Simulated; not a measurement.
# Th4Se8, PBE: a self-consistent calculation at fixed positions

Program: an electronic-structure code (development build), plane waves with its own PAW datasets. The cell matches entry 9009201 of the Crystallography Open Database, at 1.029 times its volume per atom.

## Input

Lengths are in Å, energies in eV and positions fractional. Keys for the starting density, mixing and convergence are left out.

```yaml
crystal:
  lattice:
    - [9.150123, 0.0, 0.0]
    - [0.0, 7.682308, 0.0]
    - [0.0, 0.0, 4.461997]
  atoms:
    - { symbol: Th, position: [0.125, 0.25, 0.25] }
    - { symbol: Th, position: [0.875, 0.75, 0.75] }
    - { symbol: Th, position: [0.625, 0.25, 0.75] }
    - { symbol: Th, position: [0.375, 0.75, 0.25] }
    - { symbol: Se, position: [0.07, 0.88, 0.25] }
    - { symbol: Se, position: [0.93, 0.12, 0.75] }
    - { symbol: Se, position: [0.57, 0.62, 0.75] }
    - { symbol: Se, position: [0.43, 0.38, 0.25] }
    - { symbol: Se, position: [0.82, 0.47, 0.25] }
    - { symbol: Se, position: [0.18, 0.53, 0.75] }
    - { symbol: Se, position: [0.32, 0.03, 0.75] }
    - { symbol: Se, position: [0.68, 0.97, 0.25] }
kpoints:
  mp_grid: { grid: [2, 3, 4], shift: [0.5, 0.5, 0.0] }
magnetization:
  spin_polarized: false
scf:
  occupations: { method: fermi_dirac }
  lower_state_search: "off"
hamiltonian:
  pseudopotentials: { kind: paw }
  xc: pbe
basis:
  ecutwfc: 420
```

## Result

- Free energy: -96707.4371 eV per cell, -8058.9531 eV per atom (its zero depends on the PAW datasets)
- Energy extrapolated to zero smearing: -96707.4346 eV per cell
- Valence electrons: 176
- k-points at the start of the run: 6
- Spin: not polarised

Electrons near each atom are the smooth valence density's integral over a sphere (radii in Å: Th 1.40, Se 1.40). The spheres may overlap, only waves up to 11 Å⁻¹ are summed, and the values aren't ionic charges.

| Atom | Electrons |
|---|---|
| Th 1 | 8.47 |
| Th 2 | 8.47 |
| Th 3 | 8.47 |
| Th 4 | 8.47 |
| Se 5 | 15.22 |
| Se 6 | 15.22 |
| Se 7 | 15.22 |
| Se 8 | 15.22 |
| Se 9 | 15.02 |
| Se 10 | 15.02 |
| Se 11 | 15.02 |
| Se 12 | 15.02 |

Long-wave Fourier components of the smooth valence density, as its integral over the cell times exp(-iG·r), in electrons:

| h k l | d, Å | Re | Im |
|---|---|---|---|
| 1 1 0 | 5.884 | 13.9 | 0.00 |
| 1 -1 0 | 5.884 | 13.9 | 0.00 |
| 2 0 0 | 4.575 | 0.15 | 0.00 |
| 1 0 1 | 4.011 | 7.47 | 0.00 |
| 1 0 -1 | 4.011 | -7.47 | 0.00 |
| 2 1 0 | 3.931 | 10.7 | 0.00 |
| 2 -1 0 | 3.931 | -10.7 | 0.00 |
| 0 2 0 | 3.841 | 26.9 | 0.00 |
| 1 1 1 | 3.555 | 11.7 | 0.00 |
| 1 1 -1 | 3.555 | -11.7 | 0.00 |
| 1 -1 1 | 3.555 | -11.7 | 0.00 |
| 1 -1 -1 | 3.555 | 11.7 | 0.00 |
| 1 2 0 | 3.542 | 4.53 | 0.00 |
| 1 -2 0 | 3.542 | -4.53 | 0.00 |

This state isn't known to be the ground state.
